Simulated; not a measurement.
# FeMn6Hg2, PBE: a self-consistent calculation at fixed positions

Program: an electronic-structure code (development build), plane waves with its own PAW datasets. The cell is a slab in vacuum. It was generated, and needn't be a real material.

## Input

Lengths are in Å, energies in eV and positions fractional. Keys for the starting density, mixing and convergence are left out.

```yaml
crystal:
  lattice:
    - [3.552429, 0.0, 0.0]
    - [-0.003397, 6.945479, 0.0]
    - [0.0, 0.0, 21.70693018]
  atoms:
    - { symbol: Fe, position: [0.509127, 0.942562, 0.39158001] }
    - { symbol: Mn, position: [0.010761, 0.570201, 0.60841999] }
    - { symbol: Mn, position: [0.986228, 0.710665, 0.39757173] }
    - { symbol: Mn, position: [0.991144, 0.061486, 0.45628182] }
    - { symbol: Mn, position: [0.50763, 0.734208, 0.50567457] }
    - { symbol: Mn, position: [0.508357, 0.343905, 0.39557298] }
    - { symbol: Mn, position: [0.478778, 0.23134, 0.56172312] }
    - { symbol: Hg, position: [0.998208, 0.437596, 0.48785234] }
    - { symbol: Hg, position: [0.029701, 0.943093, 0.58504337] }
kpoints:
  mp_grid: { grid: [5, 3, 1], shift: [0.0, 0.5, 0.0] }
magnetization:
  spin_polarized: false
scf:
  occupations: { method: fermi_dirac }
  lower_state_search: "off"
hamiltonian:
  pseudopotentials: { kind: paw }
  xc: pbe
efield:
  axis: 3
  dipole_correction: true
  amplitude: 0.29
basis:
  ecutwfc: 420
```

## Result

- Free energy: -55482.0268 eV per cell, -6164.6696 eV per atom (its zero depends on the PAW datasets)
- Energy extrapolated to zero smearing: -55481.4177 eV per cell
- Valence electrons: 146
- k-points at the start of the run: 8
- Spin: not polarised

Electrons near each atom are the smooth valence density's integral over a sphere (radii in Å: Fe 1.40, Mn 1.40, Hg 1.40). The spheres may overlap, only waves up to 11 Å⁻¹ are summed, and the values aren't ionic charges.

| Atom | Electrons |
|---|---|
| Fe 1 | 15.56 |
| Mn 2 | 13.92 |
| Mn 3 | 14.22 |
| Mn 4 | 14.27 |
| Mn 5 | 14.06 |
| Mn 6 | 13.94 |
| Mn 7 | 14.03 |
| Hg 8 | 18.79 |
| Hg 9 | 18.65 |

Long-wave Fourier components of the smooth valence density, as its integral over the cell times exp(-iG·r), in electrons:

| h k l | d, Å | Re | Im |
|---|---|---|---|
| 0 0 1 | 21.707 | -127 | -8.02 |
| 0 0 2 | 10.854 | 79.4 | 11.5 |
| 0 0 3 | 7.236 | -22.7 | -8.62 |
| 0 1 0 | 6.946 | 3.75 | 7.31 |
| 0 1 1 | 6.615 | -2.49 | -7.71 |
| 0 1 -1 | 6.615 | -2.94 | -1.98 |
| 0 1 2 | 5.850 | -0.81 | 2.36 |
| 0 1 -2 | 5.850 | 0.24 | -4.53 |
| 0 0 4 | 5.427 | -21.1 | 1.46 |
| 0 1 3 | 5.011 | 5.76 | 5.93 |
| 0 1 -3 | 5.011 | 4.05 | 7.99 |
| 0 0 5 | 4.341 | 38.9 | 5.71 |
| 0 1 4 | 4.276 | -11.5 | -12.2 |
| 0 1 -4 | 4.276 | -9.47 | -6.10 |

This state isn't known to be the ground state.
